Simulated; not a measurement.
# B10Lu5, BLYP: a self-consistent calculation at fixed positions

Program: an electronic-structure code (development build), plane waves with its own PAW datasets. The cell is a slab in vacuum. It was generated, and needn't be a real material.

## Input

Lengths are in Å, energies in eV and positions fractional. Keys for the starting density, mixing and convergence are left out.

```yaml
crystal:
  lattice:
    - [3.321907, 0.0, 0.0]
    - [-1.587452, 4.643042, 0.0]
    - [0.0, 0.0, 26.91344337]
  atoms:
    - { symbol: B, position: [0.088014, 0.765924, 0.34168658] }
    - { symbol: B, position: [0.75769, 0.157277, 0.42106862] }
    - { symbol: B, position: [0.410976, 0.530481, 0.51431763] }
    - { symbol: B, position: [0.100586, 0.923603, 0.59316417] }
    - { symbol: B, position: [0.764561, 0.298441, 0.68417271] }
    - { symbol: B, position: [0.527816, 0.603153, 0.3158273] }
    - { symbol: B, position: [0.208293, 0.034518, 0.40263969] }
    - { symbol: B, position: [0.8476, 0.388663, 0.48922561] }
    - { symbol: B, position: [0.584748, 0.791256, 0.57082919] }
    - { symbol: B, position: [0.256547, 0.200811, 0.65201997] }
    - { symbol: Lu, position: [0.825765, 0.213672, 0.32947157] }
    - { symbol: Lu, position: [0.530403, 0.599679, 0.41660284] }
    - { symbol: Lu, position: [0.189002, 0.98562, 0.50070441] }
    - { symbol: Lu, position: [0.837372, 0.351872, 0.57971834] }
    - { symbol: Lu, position: [0.478953, 0.744092, 0.66710562] }
kpoints:
  mp_grid: { grid: [6, 4, 1], shift: [0.0, 0.5, 0.0] }
magnetization:
  spin_polarized: false
scf:
  occupations: { method: fermi_dirac }
  lower_state_search: "off"
hamiltonian:
  pseudopotentials: { kind: paw }
  xc: blyp
efield:
  axis: 3
  dipole_correction: true
basis:
  ecutwfc: 420
```

## Result

- Free energy: -75346.1663 eV per cell, -5023.0778 eV per atom (its zero depends on the PAW datasets)
- Energy extrapolated to zero smearing: -75346.0864 eV per cell
- Valence electrons: 155
- k-points at the start of the run: 12
- Spin: not polarised

Electrons near each atom are the smooth valence density's integral over a sphere (radii in Å: B 1.15, Lu 1.40). The spheres may overlap, only waves up to 11 Å⁻¹ are summed, and the values aren't ionic charges.

| Atom | Electrons |
|---|---|
| B 1 | 2.81 |
| B 2 | 3.02 |
| B 3 | 3.01 |
| B 4 | 3.03 |
| B 5 | 2.65 |
| B 6 | 2.70 |
| B 7 | 3.01 |
| B 8 | 2.98 |
| B 9 | 3.05 |
| B 10 | 2.87 |
| Lu 11 | 23.05 |
| Lu 12 | 23.12 |
| Lu 13 | 23.20 |
| Lu 14 | 23.23 |
| Lu 15 | 22.98 |

Long-wave Fourier components of the smooth valence density, as the integral over the cell of the density times exp(-iG·r), in electrons:

| h k l | d, Å | Re | Im |
|---|---|---|---|
| 0 0 1 | 26.913 | -114 | -0.85 |
| 0 0 2 | 13.457 | 29.4 | -0.16 |
| 0 0 3 | 8.971 | 27.6 | 2.29 |
| 0 0 4 | 6.728 | -23.5 | -3.22 |
| 0 0 5 | 5.383 | -10.8 | 2.28 |
| 0 1 0 | 4.643 | -4.36 | -3.08 |
| 0 1 1 | 4.575 | -15.3 | 0.78 |
| 0 1 -1 | 4.575 | 19.8 | 3.61 |
| 0 0 6 | 4.486 | 23.9 | -1.51 |
| 0 1 2 | 4.389 | 12.2 | -0.59 |
| 0 1 -2 | 4.389 | -4.90 | -0.63 |
| 0 1 3 | 4.123 | 10.9 | 3.65 |
| 0 1 -3 | 4.123 | -36.5 | -3.78 |
| 0 0 7 | 3.845 | -0.73 | 2.88 |

This state isn't known to be the ground state.
